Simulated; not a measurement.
# Al8O24La8, PBE +U: a self-consistent calculation at fixed positions

Program: an electronic-structure code (development build), plane waves with its own PAW datasets. The cell is a crystal's, with a point defect. It was generated, and needn't be a real material.

## Input

Lengths are in Å, energies in eV and positions fractional. Keys for the starting density, mixing and convergence are left out.

```yaml
crystal:
  lattice:
    - [7.64039248, 0.0, 0.0]
    - [0.0, 7.64039248, 0.0]
    - [0.0, 0.0, 7.64039248]
  atoms:
    - { symbol: Al, position: [0.0, 0.0, 0.0] }
    - { symbol: Al, position: [0.0, 0.0, 0.5] }
    - { symbol: Al, position: [0.0, 0.5, 0.0] }
    - { symbol: Al, position: [0.0, 0.5, 0.5] }
    - { symbol: Al, position: [0.5, 0.0, 0.0] }
    - { symbol: Al, position: [0.5, 0.0, 0.5] }
    - { symbol: Al, position: [0.5, 0.5, 0.010261321] }
    - { symbol: Al, position: [0.5, 0.5, 0.489738679] }
    - { symbol: O, position: [0.25, 0.0, 0.0] }
    - { symbol: O, position: [0.25, 0.0, 0.5] }
    - { symbol: O, position: [0.25, 0.5, 0.0] }
    - { symbol: O, position: [0.25, 0.5, 0.5] }
    - { symbol: O, position: [0.75, 0.0, 0.0] }
    - { symbol: O, position: [0.75, 0.0, 0.5] }
    - { symbol: O, position: [0.75, 0.5, 0.0] }
    - { symbol: O, position: [0.75, 0.5, 0.5] }
    - { symbol: O, position: [0.0, 0.25, 0.0] }
    - { symbol: O, position: [0.0, 0.25, 0.5] }
    - { symbol: O, position: [0.0, 0.75, 0.0] }
    - { symbol: O, position: [0.0, 0.75, 0.5] }
    - { symbol: O, position: [0.5, 0.25, 0.0] }
    - { symbol: O, position: [0.5, 0.25, 0.5] }
    - { symbol: O, position: [0.5, 0.75, 0.0] }
    - { symbol: O, position: [0.5, 0.75, 0.5] }
    - { symbol: O, position: [0.0, 0.0, 0.25] }
    - { symbol: O, position: [0.0, 0.0, 0.75] }
    - { symbol: O, position: [0.0, 0.5, 0.25] }
    - { symbol: O, position: [0.0, 0.5, 0.75] }
    - { symbol: O, position: [0.5, 0.0, 0.25] }
    - { symbol: O, position: [0.5, 0.0, 0.75] }
    - { symbol: O, position: [0.5, 0.5, 0.25] }
    - { symbol: O, position: [0.5, 0.5, 0.75], spin: 1.0 }
    - { symbol: La, position: [0.25, 0.25, 0.25] }
    - { symbol: La, position: [0.25, 0.25, 0.75] }
    - { symbol: La, position: [0.25, 0.75, 0.25] }
    - { symbol: La, position: [0.25, 0.75, 0.75] }
    - { symbol: La, position: [0.75, 0.25, 0.25] }
    - { symbol: La, position: [0.75, 0.25, 0.75] }
    - { symbol: La, position: [0.75, 0.75, 0.25] }
    - { symbol: La, position: [0.75, 0.75, 0.75] }
kpoints:
  mp_grid: { grid: [3, 3, 3], shift: [0.5, 0.5, 0.5] }
magnetization:
  spin_polarized: true
scf:
  occupations: { method: gaussian, width: 0.0545 }
hamiltonian:
  pseudopotentials: { kind: paw }
  xc: pbe
  hubbard:
    projectors: all-electron-ortho-atomic
    sites: [{ species: O, l: p, u_eff: 5.02 }]
basis:
  ecutwfc: 420
total_charge: 1
```

## Result

- Free energy: -67953.6960 eV per cell, -1698.8424 eV per atom (its zero depends on the PAW datasets)
- Energy extrapolated to zero smearing: -67953.6930 eV per cell
- Valence electrons: 255
- k-points at the start of the run: 14 (the crystal's symmetry wasn't imposed)
- Spin: collinear

Electrons near each atom are the smooth valence density's integral over a sphere (radii in Å: Al 1.40, O 0.95, La 1.40). The spheres may overlap, only waves up to 11 Å⁻¹ are summed, and the values aren't ionic charges. The spin moments are the program's own, from other spheres that don't overlap.

| Atom | Electrons | Spin moment, μB |
|---|---|---|
| Al 1 | 3.81 | 0.00 |
| Al 2 | 3.81 | 0.00 |
| Al 3 | 3.81 | 0.00 |
| Al 4 | 3.81 | 0.00 |
| Al 5 | 3.81 | 0.00 |
| Al 6 | 3.81 | 0.00 |
| Al 7 | 3.85 | 0.00 |
| Al 8 | 3.85 | 0.00 |
| O 9 | 5.84 | 0.06 |
| O 10 | 5.84 | 0.06 |
| O 11 | 5.84 | 0.06 |
| O 12 | 5.84 | 0.06 |
| O 13 | 5.84 | 0.06 |
| O 14 | 5.84 | 0.06 |
| O 15 | 5.84 | 0.06 |
| O 16 | 5.84 | 0.06 |
| O 17 | 5.85 | 0.00 |
| O 18 | 5.85 | 0.00 |
| O 19 | 5.85 | 0.00 |
| O 20 | 5.85 | 0.00 |
| O 21 | 5.85 | 0.00 |
| O 22 | 5.85 | 0.00 |
| O 23 | 5.85 | 0.00 |
| O 24 | 5.85 | 0.00 |
| O 25 | 5.84 | 0.06 |
| O 26 | 5.84 | 0.06 |
| O 27 | 5.83 | 0.06 |
| O 28 | 5.85 | 0.02 |
| O 29 | 5.84 | 0.05 |
| O 30 | 5.84 | 0.06 |
| O 31 | 5.90 | 0.01 |
| O 32 | 5.75 | 0.23 |
| La 33 | 8.04 | -0.01 |
| La 34 | 8.04 | -0.01 |
| La 35 | 8.04 | -0.01 |
| La 36 | 8.04 | -0.01 |
| La 37 | 8.04 | -0.01 |
| La 38 | 8.04 | -0.01 |
| La 39 | 8.04 | -0.01 |
| La 40 | 8.04 | -0.01 |

Long-wave Fourier components of the smooth valence density, as its integral over the cell times exp(-iG·r), in electrons:

| h k l | d, Å | Re | Im |
|---|---|---|---|
| 0 0 1 | 7.640 | 0.00 | -0.29 |
| 0 1 0 | 7.640 | 0.03 | 0.00 |
| 1 0 0 | 7.640 | 0.04 | 0.00 |
| 0 1 1 | 5.403 | 0.00 | 0.23 |
| 0 1 -1 | 5.403 | 0.00 | -0.23 |
| 1 0 1 | 5.403 | 0.00 | 0.26 |
| 1 0 -1 | 5.403 | 0.00 | -0.26 |
| 1 1 0 | 5.403 | -0.05 | 0.00 |
| 1 -1 0 | 5.403 | -0.05 | 0.00 |
| 1 1 1 | 4.411 | 0.00 | -0.22 |
| 1 1 -1 | 4.411 | 0.00 | 0.22 |
| 1 -1 1 | 4.411 | 0.00 | -0.22 |
| 1 -1 -1 | 4.411 | 0.00 | 0.22 |
| 0 0 2 | 3.820 | 4.53 | 0.00 |

This state isn't known to be the ground state.
